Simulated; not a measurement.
# TlCs2F6Hg, a composed functional: a self-consistent calculation at fixed positions

Program: an electronic-structure code (development build), plane waves with its own PAW datasets. The cell is a known structure type with other elements put in, at an estimated volume. It was generated, and needn't be a real material.

## Input

Lengths are in Å, energies in eV and positions fractional. Keys for the starting density, mixing and convergence are left out.

```yaml
crystal:
  lattice:
    - [0.0, 4.77554, 4.77554]
    - [4.77554, 0.0, 4.77554]
    - [4.77554, 4.77554, 0.0]
  atoms:
    - { symbol: Tl, position: [0.5, 0.5, 0.5] }
    - { symbol: Cs, position: [0.25, 0.25, 0.25] }
    - { symbol: Cs, position: [0.75, 0.75, 0.75] }
    - { symbol: F, position: [0.77, 0.23, 0.23] }
    - { symbol: F, position: [0.23, 0.77, 0.23] }
    - { symbol: F, position: [0.23, 0.77, 0.77] }
    - { symbol: F, position: [0.77, 0.23, 0.77] }
    - { symbol: F, position: [0.23, 0.23, 0.77] }
    - { symbol: F, position: [0.77, 0.77, 0.23] }
    - { symbol: Hg, position: [0.0, 0.0, 0.0] }
kpoints:
  mp_grid: { grid: [2, 2, 2], shift: [0, 0, 0] }
magnetization:
  spin_polarized: false
scf:
  occupations: { method: fermi_dirac, width: 0.0499 }
hamiltonian:
  pseudopotentials: { kind: paw }
  xc: { exchange: pbesol, correlation: pbesol, exx: { coeff: 0.412 } }
basis:
  ecutwfc: 420
```

## Result

The hybrid ran on the mesh above. Its free energy and density were then corrected to a 3×3×3 mesh, by adding the change that a PBEsol run showed between the two meshes.

- Free energy: -41190.4120 eV per cell, -4119.0412 eV per atom (its zero depends on the PAW datasets)
- Valence electrons: 93
- k-points at the start of the run: 3
- Spin: not polarised

Electrons near each atom are the smooth valence density's integral over a sphere (radii in Å: Tl 1.40, Cs 1.40, F 0.96, Hg 1.40). The spheres may overlap, only waves up to 11 Å⁻¹ are summed, and the values aren't ionic charges.

| Atom | Electrons |
|---|---|
| Tl 1 | 10.93 |
| Cs 2 | 6.67 |
| Cs 3 | 6.67 |
| F 4 | 6.70 |
| F 5 | 6.70 |
| F 6 | 6.70 |
| F 7 | 6.70 |
| F 8 | 6.70 |
| F 9 | 6.70 |
| Hg 10 | 18.52 |

Long-wave Fourier components of the smooth valence density, as its integral over the cell times exp(-iG·r), in electrons:

| h k l | d, Å | Re | Im |
|---|---|---|---|
| 0 1 0 | 5.514 | 11.7 | 0.00 |
| 1 0 0 | 5.514 | 11.7 | 0.00 |
| 1 1 1 | 5.514 | 11.7 | 0.00 |
| 0 0 1 | 5.514 | 11.7 | 0.00 |
| 0 1 1 | 4.776 | 28.1 | 0.00 |
| 1 0 1 | 4.776 | 28.1 | 0.00 |
| 1 1 0 | 4.776 | 28.1 | 0.00 |
| 1 2 1 | 3.377 | 17.6 | 0.00 |
| 1 -1 0 | 3.377 | 17.6 | 0.00 |
| 2 1 1 | 3.377 | 17.6 | 0.00 |
| 0 1 -1 | 3.377 | 17.6 | 0.00 |
| 1 0 -1 | 3.377 | 17.6 | 0.00 |
| 1 1 2 | 3.377 | 17.6 | 0.00 |
| 0 2 1 | 2.880 | 4.17 | 0.00 |

This state isn't known to be the ground state.
